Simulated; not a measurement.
# CsRe4Sb3, PBEsol: a self-consistent calculation at fixed positions

Program: an electronic-structure code (development build), plane waves with its own PAW datasets. The cell is a known structure type with other elements put in, at an estimated volume. It was generated, and needn't be a real material.

## Input

Lengths are in Å, energies in eV and positions fractional. Keys for the starting density, mixing and convergence are left out.

```yaml
crystal:
  lattice:
    - [4.416884, 0.0, 0.0]
    - [0.0, 4.416884, 0.0]
    - [0.0, 0.0, 10.590115]
  atoms:
    - { symbol: Cs, position: [0.0, 0.0, 0.5] }
    - { symbol: Re, position: [0.0, 0.5, 0.16323] }
    - { symbol: Re, position: [0.5, 0.0, 0.16323] }
    - { symbol: Re, position: [0.0, 0.5, 0.83677] }
    - { symbol: Re, position: [0.5, 0.0, 0.83677] }
    - { symbol: Sb, position: [0.5, 0.5, 0.3015] }
    - { symbol: Sb, position: [0.5, 0.5, 0.6985] }
    - { symbol: Sb, position: [0.0, 0.0, 0.0] }
kpoints:
  mp_grid: { grid: [4, 4, 2], shift: [0.5, 0.5, 0.0] }
magnetization:
  spin_polarized: false
scf:
  occupations: { method: fermi_dirac }
  lower_state_search: "off"
hamiltonian:
  pseudopotentials: { kind: paw }
  xc: pbesol
basis:
  ecutwfc: 420
```

## Result

- Free energy: -67751.3020 eV per cell, -8468.9128 eV per atom (its zero depends on the PAW datasets)
- Energy extrapolated to zero smearing: -67751.1171 eV per cell
- Valence electrons: 114
- k-points at the start of the run: 6
- Spin: not polarised

Electrons near each atom are the smooth valence density's integral over a sphere (radii in Å: Cs 1.40, Re 1.40, Sb 1.40). The spheres may overlap, only waves up to 11 Å⁻¹ are summed, and the values aren't ionic charges.

| Atom | Electrons |
|---|---|
| Cs 1 | 6.71 |
| Re 2 | 13.45 |
| Re 3 | 13.45 |
| Re 4 | 13.45 |
| Re 5 | 13.45 |
| Sb 6 | 13.41 |
| Sb 7 | 13.41 |
| Sb 8 | 13.36 |

Long-wave Fourier components of the smooth valence density, as its integral over the cell times exp(-iG·r), in electrons:

| h k l | d, Å | Re | Im |
|---|---|---|---|
| 0 0 1 | 10.590 | 26.6 | 0.00 |
| 0 0 2 | 5.295 | -23.9 | 0.00 |
| 0 1 0 | 4.417 | -6.27 | 0.00 |
| 1 0 0 | 4.417 | -6.27 | 0.00 |
| 0 1 1 | 4.077 | 13.1 | 0.00 |
| 0 1 -1 | 4.077 | 13.1 | 0.00 |
| 1 0 1 | 4.077 | 13.1 | 0.00 |
| 1 0 -1 | 4.077 | 13.1 | 0.00 |
| 0 0 3 | 3.530 | -15.5 | 0.00 |
| 0 1 2 | 3.392 | 28.9 | 0.00 |
| 0 1 -2 | 3.392 | 28.9 | 0.00 |
| 1 0 2 | 3.392 | 28.9 | 0.00 |
| 1 0 -2 | 3.392 | 28.9 | 0.00 |
| 1 1 0 | 3.123 | -3.27 | 0.00 |

This state isn't known to be the ground state.
